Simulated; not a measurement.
# O6W2, PBEsol: a self-consistent calculation at fixed positions

Program: an electronic-structure code (development build), plane waves with its own PAW datasets. The cell matches entry 1521534 of the Crystallography Open Database, at 1.000 times its volume per atom.

## Input

Lengths are in Å, energies in eV and positions fractional. Keys for the starting density, mixing and convergence are left out.

```yaml
crystal:
  lattice:
    - [5.558, 0.0, 0.0]
    - [0.0, 5.558, 0.0]
    - [0.0, 0.0, 3.745]
  atoms:
    - { symbol: O, position: [0.25, 0.25, 0.478] }
    - { symbol: O, position: [0.75, 0.75, 0.522] }
    - { symbol: W, position: [0.25, 0.25, 0.9271] }
    - { symbol: W, position: [0.75, 0.75, 0.0729] }
    - { symbol: O, position: [0.0, 0.0, 0.0] }
    - { symbol: O, position: [0.5, 0.0, 0.0] }
    - { symbol: O, position: [0.5, 0.5, 0.0] }
    - { symbol: O, position: [0.0, 0.5, 0.0] }
kpoints:
  mp_grid: { grid: [3, 3, 5], shift: [0.5, 0.5, 0.5] }
magnetization:
  spin_polarized: false
scf:
  occupations: { method: fermi_dirac }
  lower_state_search: "off"
hamiltonian:
  pseudopotentials: { kind: paw }
  xc: pbesol
basis:
  ecutwfc: 420
```

## Result

- Free energy: -23879.2147 eV per cell, -2984.9018 eV per atom (its zero depends on the PAW datasets)
- Energy extrapolated to zero smearing: -23879.2144 eV per cell
- Valence electrons: 64
- k-points at the start of the run: 9
- Spin: not polarised

Electrons near each atom are the smooth valence density's integral over a sphere (radii in Å: O 0.95, W 1.40). The spheres may overlap, only waves up to 11 Å⁻¹ are summed, and the values aren't ionic charges.

| Atom | Electrons |
|---|---|
| O 1 | 5.91 |
| O 2 | 5.91 |
| W 3 | 13.48 |
| W 4 | 13.48 |
| O 5 | 5.68 |
| O 6 | 5.68 |
| O 7 | 5.68 |
| O 8 | 5.68 |

Long-wave Fourier components of the smooth valence density, as its integral over the cell times exp(-iG·r), in electrons:

| h k l | d, Å | Re | Im |
|---|---|---|---|
| 1 1 0 | 3.930 | -28.0 | 0.00 |
| 1 -1 0 | 3.930 | 28.0 | 0.00 |
| 0 0 1 | 3.745 | 25.7 | 0.00 |
| 0 1 1 | 3.106 | 5.32 | 0.00 |
| 0 1 -1 | 3.106 | -5.32 | 0.00 |
| 1 0 1 | 3.106 | 5.32 | 0.00 |
| 1 0 -1 | 3.106 | -5.32 | 0.00 |
| 0 2 0 | 2.779 | -4.52 | 0.00 |
| 2 0 0 | 2.779 | -4.52 | 0.00 |
| 1 1 1 | 2.711 | -3.04 | 0.00 |
| 1 1 -1 | 2.711 | -3.04 | 0.00 |
| 1 -1 1 | 2.711 | 3.04 | 0.00 |
| 1 -1 -1 | 2.711 | 3.04 | 0.00 |
| 0 2 1 | 2.232 | 12.0 | 0.00 |

This state isn't known to be the ground state.
